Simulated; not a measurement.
# Sn4Cd4La2, a composed functional: a self-consistent calculation at fixed positions

Program: an electronic-structure code (development build), plane waves with its own PAW datasets. The cell is a known structure type with other elements put in, then strained and with its atoms displaced. It was generated, and needn't be a real material.

## Input

Lengths are in Å, energies in eV and positions fractional. Keys for the starting density, mixing and convergence are left out.

```yaml
crystal:
  lattice:
    - [4.841874, 0.0065, -0.010406]
    - [0.0065, 4.833148, 0.001773]
    - [-0.024499, 0.004174, 11.389184]
  atoms:
    - { symbol: Sn, position: [0.998525, 0.4844, 0.894738] }
    - { symbol: Sn, position: [0.431396, 0.016751, 0.136115] }
    - { symbol: Cd, position: [0.043474, 0.49012, 0.638554] }
    - { symbol: Cd, position: [0.556497, 0.964801, 0.375978] }
    - { symbol: La, position: [0.959796, 0.54152, 0.233741] }
    - { symbol: La, position: [0.521818, 0.022818, 0.761414] }
    - { symbol: Sn, position: [0.994206, 0.991537, 0.510738] }
    - { symbol: Sn, position: [0.503065, 0.445885, 0.519115] }
    - { symbol: Cd, position: [0.991524, 0.964456, 0.016989] }
    - { symbol: Cd, position: [0.523499, 0.471453, 0.999933] }
kpoints:
  mp_grid: { grid: [4, 4, 2], shift: [0.5, 0.0, 0.5] }
magnetization:
  spin_polarized: false
scf:
  occupations: { method: fermi_dirac, width: 0.0354 }
  lower_state_search: "off"
hamiltonian:
  pseudopotentials: { kind: paw }
  xc:
    exchange: { pbe: { weight: 1.0, kappa: 0.846, mu: 0.1556 } }
    correlation: pbe
basis:
  ecutwfc: 420
```

## Result

- Free energy: -69060.2044 eV per cell, -6906.0204 eV per atom (its zero depends on the PAW datasets)
- Energy extrapolated to zero smearing: -69060.1929 eV per cell
- Valence electrons: 158
- k-points at the start of the run: 16
- Spin: not polarised

Electrons near each atom are the smooth valence density's integral over a sphere (radii in Å: Sn 1.40, Cd 1.40, La 1.40). The spheres may overlap, only waves up to 11 Å⁻¹ are summed, and the values aren't ionic charges.

| Atom | Electrons |
|---|---|
| Sn 1 | 12.41 |
| Sn 2 | 12.41 |
| Cd 3 | 18.91 |
| Cd 4 | 18.89 |
| La 5 | 8.14 |
| La 6 | 8.12 |
| Sn 7 | 12.31 |
| Sn 8 | 12.31 |
| Cd 9 | 18.97 |
| Cd 10 | 18.93 |

Long-wave Fourier components of the smooth valence density, as its integral over the cell times exp(-iG·r), in electrons:

| h k l | d, Å | Re | Im |
|---|---|---|---|
| 0 0 1 | 11.389 | 6.83 | -0.21 |
| 0 0 2 | 5.695 | 40.9 | -8.62 |
| 1 0 0 | 4.842 | 1.43 | 3.54 |
| 0 1 0 | 4.833 | 0.25 | -1.14 |
| 1 0 -1 | 4.463 | -1.71 | -22.9 |
| 0 1 1 | 4.450 | 3.24 | -27.5 |
| 1 0 1 | 4.449 | 7.79 | 20.6 |
| 0 1 -1 | 4.448 | -9.91 | 28.1 |
| 0 0 3 | 3.796 | 20.3 | 0.75 |
| 1 0 -2 | 3.697 | 14.0 | 17.6 |
| 0 1 2 | 3.686 | -4.77 | 8.10 |
| 0 1 -2 | 3.683 | 3.03 | -13.1 |
| 1 0 2 | 3.681 | -11.8 | -12.0 |
| 1 1 0 | 3.425 | -9.42 | 10.7 |

This state isn't known to be the ground state.
